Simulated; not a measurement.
# Li4H4Rh, PBEsol: a self-consistent calculation at fixed positions

Program: an electronic-structure code (development build), plane waves with its own PAW datasets. The cell is a slab in vacuum. It was generated, and needn't be a real material.

## Input

Lengths are in Å, energies in eV and positions fractional. Keys for the starting density, mixing and convergence are left out.

```yaml
crystal:
  lattice:
    - [4.120633, 0.0, 0.0]
    - [-2.035341, -4.423757, 0.0]
    - [0.0, 0.0, 20.87808009]
  atoms:
    - { symbol: Li, position: [0.468755, 0.612438, 0.49461705] }
    - { symbol: Li, position: [0.771722, 0.191292, 0.53843815] }
    - { symbol: Li, position: [0.854056, 0.397672, 0.41862923] }
    - { symbol: Li, position: [0.107139, 0.837406, 0.58616824] }
    - { symbol: H, position: [0.321843, 0.34802, 0.40712556] }
    - { symbol: H, position: [0.574812, 0.784434, 0.59287444] }
    - { symbol: H, position: [0.003503, 0.644927, 0.50286901] }
    - { symbol: H, position: [0.298562, 0.236108, 0.53215646] }
    - { symbol: Rh, position: [0.16099, 0.008704, 0.45685591] }
kpoints:
  mp_grid: { grid: [5, 4, 1], shift: [0.0, 0.5, 0.0] }
magnetization:
  spin_polarized: false
scf:
  occupations: { method: methfessel_paxton, width: 0.0145 }
  lower_state_search: "off"
hamiltonian:
  pseudopotentials: { kind: paw }
  xc: pbesol
efield:
  axis: 3
  dipole_correction: true
  amplitude: 0.117
basis:
  ecutwfc: 420
```

## Result

- Free energy: -7214.1570 eV per cell, -801.5730 eV per atom (its zero depends on the PAW datasets)
- Energy extrapolated to zero smearing: -7214.1568 eV per cell
- Valence electrons: 33
- k-points at the start of the run: 10
- Spin: not polarised

Electrons near each atom are the smooth valence density's integral over a sphere (radii in Å: Li 1.40, H 0.66, Rh 1.40). The spheres may overlap, only waves up to 11 Å⁻¹ are summed, and the values aren't ionic charges.

| Atom | Electrons |
|---|---|
| Li 1 | 2.86 |
| Li 2 | 2.71 |
| Li 3 | 2.63 |
| Li 4 | 2.62 |
| H 5 | 0.62 |
| H 6 | 0.59 |
| H 7 | 0.65 |
| H 8 | 0.63 |
| Rh 9 | 16.18 |

Long-wave Fourier components of the smooth valence density, as its integral over the cell times exp(-iG·r), in electrons:

| h k l | d, Å | Re | Im |
|---|---|---|---|
| 0 0 1 | 20.878 | -30.8 | -3.64 |
| 0 0 2 | 10.439 | 24.8 | 6.84 |
| 0 0 3 | 6.959 | -16.7 | -9.22 |
| 0 0 4 | 5.220 | 8.53 | 10.6 |
| 0 1 0 | 4.424 | 11.5 | -0.77 |
| 0 1 1 | 4.328 | -13.0 | -0.76 |
| 0 1 -1 | 4.328 | -8.90 | 2.35 |
| 0 0 5 | 4.176 | -1.76 | -10.8 |
| 0 1 2 | 4.073 | 12.7 | 2.38 |
| 0 1 -2 | 4.073 | 6.14 | -4.07 |
| 1 0 0 | 3.743 | 6.94 | -9.75 |
| 0 1 3 | 3.733 | -10.3 | -4.21 |
| 0 1 -3 | 3.733 | -3.85 | 5.81 |
| 1 -1 0 | 3.727 | 5.84 | -9.92 |

This state isn't known to be the ground state.
